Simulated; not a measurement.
# NbCl3K, PBE with spin-orbit coupling: a self-consistent calculation at fixed positions

Program: an electronic-structure code (development build), plane waves with its own PAW datasets. The cell is a known structure type with other elements put in, at an estimated volume. It was generated, and needn't be a real material.

## Input

Lengths are in Å, energies in eV and positions fractional. Keys for the starting density, mixing and convergence are left out.

```yaml
crystal:
  lattice:
    - [4.916502, 0.0, 0.0]
    - [0.0, 4.916502, 0.0]
    - [0.0, 0.0, 4.998936]
  atoms:
    - { symbol: Nb, position: [0.5, 0.5, 0.5], spin: 1, spin_axis: [1.0, 0.0, 0.0] }
    - { symbol: Cl, position: [0.5, 0.5, 0.044] }
    - { symbol: K, position: [0.0, 0.0, 0.018] }
    - { symbol: Cl, position: [0.5, 0.0, 0.54] }
    - { symbol: Cl, position: [0.0, 0.5, 0.54] }
kpoints:
  mp_grid: { grid: [4, 4, 4], shift: [0.5, 0.5, 0.0] }
magnetization:
  noncollinear: true
  spin_orbit: true
scf:
  occupations: { method: fermi_dirac }
hamiltonian:
  pseudopotentials: { kind: paw_fr }
  xc: pbe
basis:
  ecutwfc: 420
```

## Result

- Free energy: -9334.9977 eV per cell, -1866.9995 eV per atom (its zero depends on the PAW datasets)
- Energy extrapolated to zero smearing: -9334.9636 eV per cell
- Valence electrons: 43
- k-points at the start of the run: 24
- Spin: spinor wavefunctions
- Total spin moment of the cell: about (2.0, 0.0, 0.0) μB

Electrons near each atom are the smooth valence density's integral over a sphere (radii in Å: Nb 1.40, Cl 1.28, K 1.40). The spheres may overlap, only waves up to 11 Å⁻¹ are summed, and the values aren't ionic charges. The spin moments are the program's own, under a smooth weight round each atom that overlaps its neighbours', so an atom can show some of a neighbour's spin and they needn't add up to the total.

| Atom | Electrons | Spin moment (x, y, z), μB |
|---|---|---|
| Nb 1 | 11.52 | 1.11, 0.00, 0.00 |
| Cl 2 | 6.37 | 0.11, 0.00, 0.00 |
| K 3 | 7.79 | 0.00, 0.00, 0.00 |
| Cl 4 | 6.35 | 0.09, 0.00, 0.00 |
| Cl 5 | 6.35 | 0.09, 0.00, 0.00 |

Long-wave Fourier components of the smooth valence density, as its integral over the cell times exp(-iG·r), in electrons:

| h k l | d, Å | Re | Im |
|---|---|---|---|
| 0 0 1 | 4.999 | -8.49 | 0.45 |
| 0 1 0 | 4.917 | -8.48 | 0.00 |
| 1 0 0 | 4.917 | -8.48 | 0.00 |
| 0 1 1 | 3.505 | 9.46 | 0.57 |
| 0 1 -1 | 3.505 | 9.46 | -0.57 |
| 1 0 1 | 3.505 | 9.46 | 0.57 |
| 1 0 -1 | 3.505 | 9.46 | -0.57 |
| 1 1 0 | 3.477 | 9.27 | 0.00 |
| 1 -1 0 | 3.477 | 9.27 | 0.00 |
| 1 1 1 | 2.854 | 7.77 | -3.11 |
| 1 1 -1 | 2.854 | 7.77 | 3.11 |
| 1 -1 1 | 2.854 | 7.77 | -3.11 |
| 1 -1 -1 | 2.854 | 7.77 | 3.11 |
| 0 0 2 | 2.499 | 16.2 | -4.73 |

This state isn't known to be the ground state.
